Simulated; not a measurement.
# AuPbDy, PBE: a self-consistent calculation at fixed positions

Program: an electronic-structure code (development build), plane waves with its own PAW datasets. The cell is a known structure type with other elements put in, then strained and with its atoms displaced. It was generated, and needn't be a real material.

## Input

Lengths are in Å, energies in eV and positions fractional. Keys for the starting density, mixing and convergence are left out.

```yaml
crystal:
  lattice:
    - [0.000787, 3.476215, 3.472282]
    - [3.474851, -0.004777, 3.477846]
    - [3.47137, 3.478298, -0.001296]
  atoms:
    - { symbol: Au, position: [0.248952, 0.261128, 0.235756] }
    - { symbol: Pb, position: [0.004902, 0.995795, 0.007687] }
    - { symbol: Dy, position: [0.501081, 0.493372, 0.507603] }
kpoints:
  mp_grid: { grid: [5, 5, 5], shift: [0.5, 0.5, 0.5] }
magnetization:
  spin_polarized: false
scf:
  occupations: { method: fermi_dirac }
  lower_state_search: "off"
hamiltonian:
  pseudopotentials: { kind: paw }
  xc: pbe
basis:
  ecutwfc: 420
```

## Result

- Free energy: -35659.4455 eV per cell, -11886.4818 eV per atom (its zero depends on the PAW datasets)
- Energy extrapolated to zero smearing: -35659.0290 eV per cell
- Valence electrons: 53
- k-points at the start of the run: 63
- Spin: not polarised

Electrons near each atom are the smooth valence density's integral over a sphere (radii in Å: Au 1.40, Pb 1.40, Dy 1.40). The spheres may overlap, only waves up to 11 Å⁻¹ are summed, and the values aren't ionic charges.

| Atom | Electrons |
|---|---|
| Au 1 | 17.91 |
| Pb 2 | 12.07 |
| Dy 3 | 17.85 |

Long-wave Fourier components of the smooth valence density, as the integral over the cell of the density times exp(-iG·r), in electrons:

| h k l | d, Å | Re | Im |
|---|---|---|---|
| 0 1 0 | 4.019 | -6.38 | -14.7 |
| 0 0 1 | 4.014 | -4.08 | -14.1 |
| 1 1 1 | 4.012 | -5.77 | 14.1 |
| 1 0 0 | 4.011 | -5.29 | -14.6 |
| 1 0 1 | 3.480 | 9.36 | -2.70 |
| 1 1 0 | 3.476 | 9.36 | 1.28 |
| 0 1 1 | 3.473 | 9.34 | -0.53 |
| 0 1 -1 | 2.462 | 26.0 | -0.11 |
| 1 -1 0 | 2.459 | 26.1 | -0.13 |
| 1 2 1 | 2.458 | 26.1 | -0.26 |
| 1 1 2 | 2.457 | 26.0 | -0.15 |
| 2 1 1 | 2.457 | 26.1 | -0.39 |
| 1 0 -1 | 2.455 | 26.1 | -0.24 |
| 1 -1 1 | 2.099 | -3.36 | -7.00 |

This state isn't known to be the ground state. Spin polarisation was switched off, and a magnetic state may lie much lower.
